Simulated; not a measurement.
# Ge4Pt4Se4, a composed functional: a self-consistent calculation at fixed positions

Program: an electronic-structure code (development build), plane waves with its own PAW datasets. The cell is a crystal's, with a point defect. It was generated, and needn't be a real material.

## Input

Lengths are in Å, energies in eV and positions fractional. Keys for the starting density, mixing and convergence are left out.

```yaml
crystal:
  lattice:
    - [5.791193, 0.117922, 0.14331]
    - [0.119039, 6.328361, -0.15905]
    - [0.142762, -0.156955, 6.05956]
  atoms:
    - { symbol: Ge, position: [0.388035, 0.144398, 0.631304] }
    - { symbol: Pt, position: [0.622763, 0.888921, 0.114344] }
    - { symbol: Ge, position: [0.124135, 0.122942, 0.125802] }
    - { symbol: Ge, position: [0.884058, 0.859652, 0.598518] }
    - { symbol: Pt, position: [0.023022, 0.732155, 0.972268] }
    - { symbol: Pt, position: [0.005483, 0.25841, 0.517271] }
    - { symbol: Pt, position: [0.487884, 0.743146, 0.495915] }
    - { symbol: Ge, position: [0.494701, 0.246759, 0.013269] }
    - { symbol: Se, position: [0.621091, 0.378434, 0.389682] }
    - { symbol: Se, position: [0.374246, 0.619746, 0.881608] }
    - { symbol: Se, position: [0.872468, 0.362375, 0.881848] }
    - { symbol: Se, position: [0.125199, 0.624642, 0.391737] }
kpoints:
  mp_grid: { grid: [3, 3, 3], shift: [0.0, 0.0, 0.0] }
magnetization:
  spin_polarized: false
scf:
  occupations: { method: gaussian, width: 0.1165 }
  lower_state_search: "off"
hamiltonian:
  pseudopotentials: { kind: paw }
  xc: { exchange: r2scan, correlation: pbe }
basis:
  ecutwfc: 500
```

## Result

- Free energy: -89260.0041 eV per cell, -7438.3337 eV per atom (its zero depends on the PAW datasets)
- Energy extrapolated to zero smearing: -89259.9906 eV per cell
- Valence electrons: 192
- k-points at the start of the run: 14
- Spin: not polarised

Electrons near each atom are the smooth valence density's integral over a sphere (radii in Å: Ge 1.40, Pt 1.40, Se 1.40). The spheres may overlap, only waves up to 11 Å⁻¹ are summed, and the values aren't ionic charges.

| Atom | Electrons |
|---|---|
| Ge 1 | 13.01 |
| Pt 2 | 17.01 |
| Ge 3 | 12.93 |
| Ge 4 | 13.02 |
| Pt 5 | 17.30 |
| Pt 6 | 17.25 |
| Pt 7 | 17.22 |
| Ge 8 | 13.28 |
| Se 9 | 15.29 |
| Se 10 | 15.48 |
| Se 11 | 15.30 |
| Se 12 | 15.37 |

Long-wave Fourier components of the smooth valence density, as the integral over the cell of the density times exp(-iG·r), in electrons:

| h k l | d, Å | Re | Im |
|---|---|---|---|
| 0 1 0 | 6.318 | -6.51 | 3.55 |
| 0 0 1 | 6.048 | -2.52 | 1.38 |
| 1 0 0 | 5.783 | 0.10 | -2.14 |
| 0 1 -1 | 4.488 | 3.46 | 5.70 |
| 1 1 0 | 4.356 | 2.13 | 1.48 |
| 1 0 1 | 4.288 | 1.41 | 4.78 |
| 0 1 1 | 4.259 | 5.22 | -2.81 |
| 1 -1 0 | 4.181 | -7.28 | 4.40 |
| 1 0 -1 | 4.079 | -2.49 | -4.54 |
| 1 -1 1 | 3.559 | -3.58 | -12.4 |
| 1 1 1 | 3.537 | -1.51 | 14.2 |
| 1 1 -1 | 3.532 | -2.46 | 11.5 |
| 1 -1 -1 | 3.331 | -4.85 | -8.76 |
| 0 2 0 | 3.159 | -46.2 | -1.42 |

This state isn't known to be the ground state.
